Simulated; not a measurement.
# KTmTe2, a composed functional: a self-consistent calculation at fixed positions

Program: an electronic-structure code (development build), plane waves with its own PAW datasets. The cell is a known structure type with other elements put in, then strained and with its atoms displaced. It was generated, and needn't be a real material.

## Input

Lengths are in Å, energies in eV and positions fractional. Keys for the starting density, mixing and convergence are left out.

```yaml
crystal:
  lattice:
    - [2.266987, 3.920001, 0.000513]
    - [-2.273559, 3.923796, 0.000539]
    - [0.002143, -2.613481, 8.321069]
  atoms:
    - { symbol: K, position: [0.484008, 0.466964, 0.48654] }
    - { symbol: Tm, position: [0.066751, 0.988002, 0.980941] }
    - { symbol: Te, position: [0.296132, 0.261217, 0.803449] }
    - { symbol: Te, position: [0.831291, 0.719879, 0.213679] }
kpoints:
  mp_grid: { grid: [5, 5, 2], shift: [0.5, 0.5, 0.5] }
magnetization:
  spin_polarized: false
scf:
  occupations: { method: fermi_dirac }
  lower_state_search: "off"
hamiltonian:
  pseudopotentials: { kind: paw }
  xc: { exchange: b88, correlation: pbe }
basis:
  ecutwfc: 420
```

## Result

- Free energy: -28494.0200 eV per cell, -7123.5050 eV per atom (its zero depends on the PAW datasets)
- Energy extrapolated to zero smearing: -28493.8002 eV per cell
- Valence electrons: 64
- k-points at the start of the run: 25
- Spin: not polarised

Electrons near each atom are the smooth valence density's integral over a sphere (radii in Å: K 1.40, Tm 1.40, Te 1.40). The spheres may overlap, only waves up to 11 Å⁻¹ are summed, and the values aren't ionic charges.

| Atom | Electrons |
|---|---|
| K 1 | 7.84 |
| Tm 2 | 20.77 |
| Te 3 | 14.24 |
| Te 4 | 14.15 |

Long-wave Fourier components of the smooth valence density, as its integral over the cell times exp(-iG·r), in electrons:

| h k l | d, Å | Re | Im |
|---|---|---|---|
| 0 0 1 | 8.321 | 21.6 | 1.42 |
| 0 0 2 | 4.161 | 3.91 | 7.59 |
| 0 1 0 | 3.885 | 8.79 | -0.12 |
| 1 0 0 | 3.879 | 12.5 | -8.87 |
| 1 1 -1 | 3.874 | 4.22 | -7.62 |
| 0 1 -1 | 3.751 | 1.47 | -2.56 |
| 1 0 -1 | 3.746 | 1.57 | -1.90 |
| 1 1 0 | 3.742 | 1.12 | 3.39 |
| 0 1 1 | 3.327 | 40.4 | 4.89 |
| 1 0 1 | 3.324 | 39.4 | -12.8 |
| 1 1 -2 | 3.320 | 36.3 | -12.4 |
| 0 1 -2 | 3.089 | 2.60 | -4.17 |
| 1 0 -2 | 3.086 | -4.07 | -5.97 |
| 1 1 1 | 3.085 | 5.51 | -3.36 |

This state isn't known to be the ground state.
